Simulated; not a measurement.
# Ag6Sb2, r2SCAN: a self-consistent calculation at fixed positions

Program: an electronic-structure code (development build), plane waves with its own PAW datasets. The cell is a crystal's, with a point defect. It was generated, and needn't be a real material.

## Input

Lengths are in Å, energies in eV and positions fractional. Keys for the starting density, mixing and convergence are left out.

```yaml
crystal:
  lattice:
    - [6.09186, 0.120652, -0.054958]
    - [0.09769, 4.952308, -0.077509]
    - [-0.048077, -0.083741, 5.255802]
  atoms:
    - { symbol: Ag, position: [0.254541, 0.973743, 0.840123] }
    - { symbol: Ag, position: [0.717046, 0.995944, 0.859598] }
    - { symbol: Ag, position: [0.736084, 0.493908, 0.183823] }
    - { symbol: Ag, position: [0.228238, 0.51724, 0.161574] }
    - { symbol: Ag, position: [0.962623, 0.961816, 0.331227] }
    - { symbol: Sb, position: [0.533192, 0.466641, 0.665248] }
    - { symbol: Sb, position: [0.011022, 0.477401, 0.613281] }
    - { symbol: Ag, position: [0.48653, 0.975487, 0.305836] }
kpoints:
  mp_grid: { grid: [3, 4, 4], shift: [0.0, 0.0, 0.0] }
magnetization:
  spin_polarized: false
scf:
  occupations: { method: fermi_dirac }
  lower_state_search: "off"
hamiltonian:
  pseudopotentials: { kind: paw }
  xc: r2scan
basis:
  ecutwfc: 500
```

## Result

- Free energy: -58620.6783 eV per cell, -7327.5848 eV per atom (its zero depends on the PAW datasets)
- Energy extrapolated to zero smearing: -58620.6346 eV per cell
- Valence electrons: 144
- k-points at the start of the run: 26
- Spin: not polarised

Electrons near each atom are the smooth valence density's integral over a sphere (radii in Å: Ag 1.40, Sb 1.40). The spheres may overlap, only waves up to 11 Å⁻¹ are summed, and the values aren't ionic charges.

| Atom | Electrons |
|---|---|
| Ag 1 | 18.02 |
| Ag 2 | 18.09 |
| Ag 3 | 18.12 |
| Ag 4 | 18.06 |
| Ag 5 | 18.07 |
| Sb 6 | 13.12 |
| Sb 7 | 13.13 |
| Ag 8 | 18.06 |

Long-wave Fourier components of the smooth valence density, as its integral over the cell times exp(-iG·r), in electrons:

| h k l | d, Å | Re | Im |
|---|---|---|---|
| 1 0 0 | 6.088 | -3.31 | 4.03 |
| 0 0 1 | 5.253 | 5.40 | -13.7 |
| 0 1 0 | 4.948 | 8.00 | 6.34 |
| 1 0 -1 | 4.011 | -9.18 | 1.69 |
| 1 0 1 | 3.944 | -3.61 | -6.33 |
| 1 1 0 | 3.915 | -1.16 | 2.36 |
| 1 -1 0 | 3.768 | -8.89 | -1.49 |
| 0 1 -1 | 3.659 | -1.82 | -5.54 |
| 0 1 1 | 3.547 | 10.7 | 9.15 |
| 1 1 -1 | 3.194 | -2.67 | -0.29 |
| 1 1 1 | 3.087 | 3.51 | 3.08 |
| 1 -1 1 | 3.081 | -1.16 | 3.16 |
| 2 0 0 | 3.044 | -8.18 | -7.09 |
| 1 -1 -1 | 3.043 | -6.02 | 2.44 |

This state isn't known to be the ground state.
